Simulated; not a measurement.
# Cl4Pt4Ga4, PBE: a self-consistent calculation at fixed positions

Program: an electronic-structure code (development build), plane waves with its own PAW datasets. The cell is a known structure type with other elements put in, at an estimated volume. It was generated, and needn't be a real material.

## Input

Lengths are in Å, energies in eV and positions fractional. Keys for the starting density, mixing and convergence are left out.

```yaml
crystal:
  lattice:
    - [6.847879, 0.0, 0.0]
    - [0.0, 4.374012, 0.0]
    - [0.0, 0.0, 7.57771]
  atoms:
    - { symbol: Cl, position: [0.975, 0.25, 0.697] }
    - { symbol: Cl, position: [0.525, 0.75, 0.197] }
    - { symbol: Cl, position: [0.475, 0.25, 0.803] }
    - { symbol: Cl, position: [0.025, 0.75, 0.303] }
    - { symbol: Pt, position: [0.215, 0.25, 0.107] }
    - { symbol: Pt, position: [0.285, 0.75, 0.607] }
    - { symbol: Pt, position: [0.715, 0.25, 0.393] }
    - { symbol: Pt, position: [0.785, 0.75, 0.893] }
    - { symbol: Ga, position: [0.327, 0.25, 0.415] }
    - { symbol: Ga, position: [0.173, 0.75, 0.915] }
    - { symbol: Ga, position: [0.827, 0.25, 0.085] }
    - { symbol: Ga, position: [0.673, 0.75, 0.585] }
kpoints:
  mp_grid: { grid: [3, 4, 3], shift: [0.5, 0.0, 0.0] }
magnetization:
  spin_polarized: false
scf:
  occupations: { method: gaussian, width: 0.0204 }
  lower_state_search: "off"
hamiltonian:
  pseudopotentials: { kind: paw }
  xc: pbe
basis:
  ecutwfc: 420
```

## Result

- Free energy: -69542.2561 eV per cell, -5795.1880 eV per atom (its zero depends on the PAW datasets)
- Energy extrapolated to zero smearing: -69542.2548 eV per cell
- Valence electrons: 152
- k-points at the start of the run: 12
- Spin: not polarised

Electrons near each atom are the smooth valence density's integral over a sphere (radii in Å: Cl 1.28, Pt 1.40, Ga 1.40). The spheres may overlap, only waves up to 11 Å⁻¹ are summed, and the values aren't ionic charges.

| Atom | Electrons |
|---|---|
| Cl 1 | 6.13 |
| Cl 2 | 6.13 |
| Cl 3 | 6.13 |
| Cl 4 | 6.13 |
| Pt 5 | 16.88 |
| Pt 6 | 16.88 |
| Pt 7 | 16.88 |
| Pt 8 | 16.88 |
| Ga 9 | 11.95 |
| Ga 10 | 11.95 |
| Ga 11 | 11.95 |
| Ga 12 | 11.95 |

Long-wave Fourier components of the smooth valence density, as its integral over the cell times exp(-iG·r), in electrons:

| h k l | d, Å | Re | Im |
|---|---|---|---|
| 1 0 1 | 5.081 | 21.0 | 0.00 |
| 1 0 -1 | 5.081 | 21.0 | 0.00 |
| 0 0 2 | 3.789 | 16.8 | 0.00 |
| 0 1 1 | 3.788 | -35.7 | 0.00 |
| 0 1 -1 | 3.788 | 35.7 | 0.00 |
| 2 0 0 | 3.424 | -49.9 | 0.00 |
| 1 0 2 | 3.315 | -14.0 | 0.00 |
| 1 0 -2 | 3.315 | 14.0 | 0.00 |
| 1 1 1 | 3.315 | -7.98 | 0.00 |
| 1 1 -1 | 3.315 | -7.98 | 0.00 |
| 1 -1 1 | 3.315 | 7.98 | 0.00 |
| 1 -1 -1 | 3.315 | 7.98 | 0.00 |
| 2 0 1 | 3.120 | -0.89 | 0.00 |
| 2 0 -1 | 3.120 | 0.89 | 0.00 |

This state isn't known to be the ground state.
